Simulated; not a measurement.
# Na4I4, Hartree-Fock: a self-consistent calculation at fixed positions

Program: an electronic-structure code (development build), plane waves with its own PAW datasets. The cell is strained, with displaced atoms. It was generated, and needn't be a real material.

## Input

Lengths are in Å, energies in eV and positions fractional. Keys for the starting density, mixing and convergence are left out.

```yaml
crystal:
  lattice:
    - [7.278229, -0.000527, 0.007853]
    - [-0.000446, 7.299864, -0.002596]
    - [0.00713, -0.004497, 7.503519]
  atoms:
    - { symbol: Na, position: [0.27916, 0.208957, 0.235903] }
    - { symbol: Na, position: [0.735753, 0.763428, 0.230932] }
    - { symbol: Na, position: [0.24321, 0.784969, 0.771714] }
    - { symbol: Na, position: [0.739135, 0.248349, 0.74278] }
    - { symbol: I, position: [0.529218, 0.481956, 0.004585] }
    - { symbol: I, position: [0.506899, 0.013301, 0.551196] }
    - { symbol: I, position: [0.004444, 0.537566, 0.512811] }
    - { symbol: I, position: [0.992578, 0.995914, 0.010186] }
kpoints:
  mp_grid: { grid: [2, 2, 1], shift: [0, 0, 0] }
magnetization:
  spin_polarized: false
scf:
  occupations: { method: fermi_dirac }
hamiltonian:
  pseudopotentials: { kind: paw }
  xc: hf
basis:
  ecutwfc: 420
```

## Result

The hybrid ran on the mesh above. Its free energy and density were then corrected to a 3×3×3 mesh, by adding the change that a PBE run showed between the two meshes.

- Free energy: -35722.6032 eV per cell, -4465.3254 eV per atom (its zero depends on the PAW datasets)
- Valence electrons: 104
- k-points at the start of the run: 4
- Spin: not polarised

Electrons near each atom are the smooth valence density's integral over a sphere (radii in Å: Na 1.40, I 1.40). The spheres may overlap, only waves up to 11 Å⁻¹ are summed, and the values aren't ionic charges.

| Atom | Electrons |
|---|---|
| Na 1 | 8.12 |
| Na 2 | 8.15 |
| Na 3 | 8.17 |
| Na 4 | 8.21 |
| I 5 | 15.12 |
| I 6 | 15.14 |
| I 7 | 15.10 |
| I 8 | 15.14 |

Long-wave Fourier components of the smooth valence density, as its integral over the cell times exp(-iG·r), in electrons:

| h k l | d, Å | Re | Im |
|---|---|---|---|
| 0 0 1 | 7.503 | 3.20 | 4.80 |
| 0 1 0 | 7.300 | 4.99 | 1.04 |
| 1 0 0 | 7.278 | -2.10 | 3.91 |
| 0 1 -1 | 5.235 | 0.33 | -3.83 |
| 0 1 1 | 5.230 | 1.41 | 0.22 |
| 1 0 1 | 5.230 | -0.63 | -0.07 |
| 1 0 -1 | 5.219 | -0.60 | 3.90 |
| 1 -1 0 | 5.154 | -0.89 | -11.8 |
| 1 1 0 | 5.154 | 0.43 | 4.17 |
| 1 -1 1 | 4.253 | 51.8 | -35.4 |
| 1 1 1 | 4.250 | 48.9 | 17.8 |
| 1 1 -1 | 4.247 | 50.2 | -28.1 |
| 1 -1 -1 | 4.244 | 50.2 | 33.9 |
| 0 0 2 | 3.752 | 17.3 | -13.1 |

This state isn't known to be the ground state.
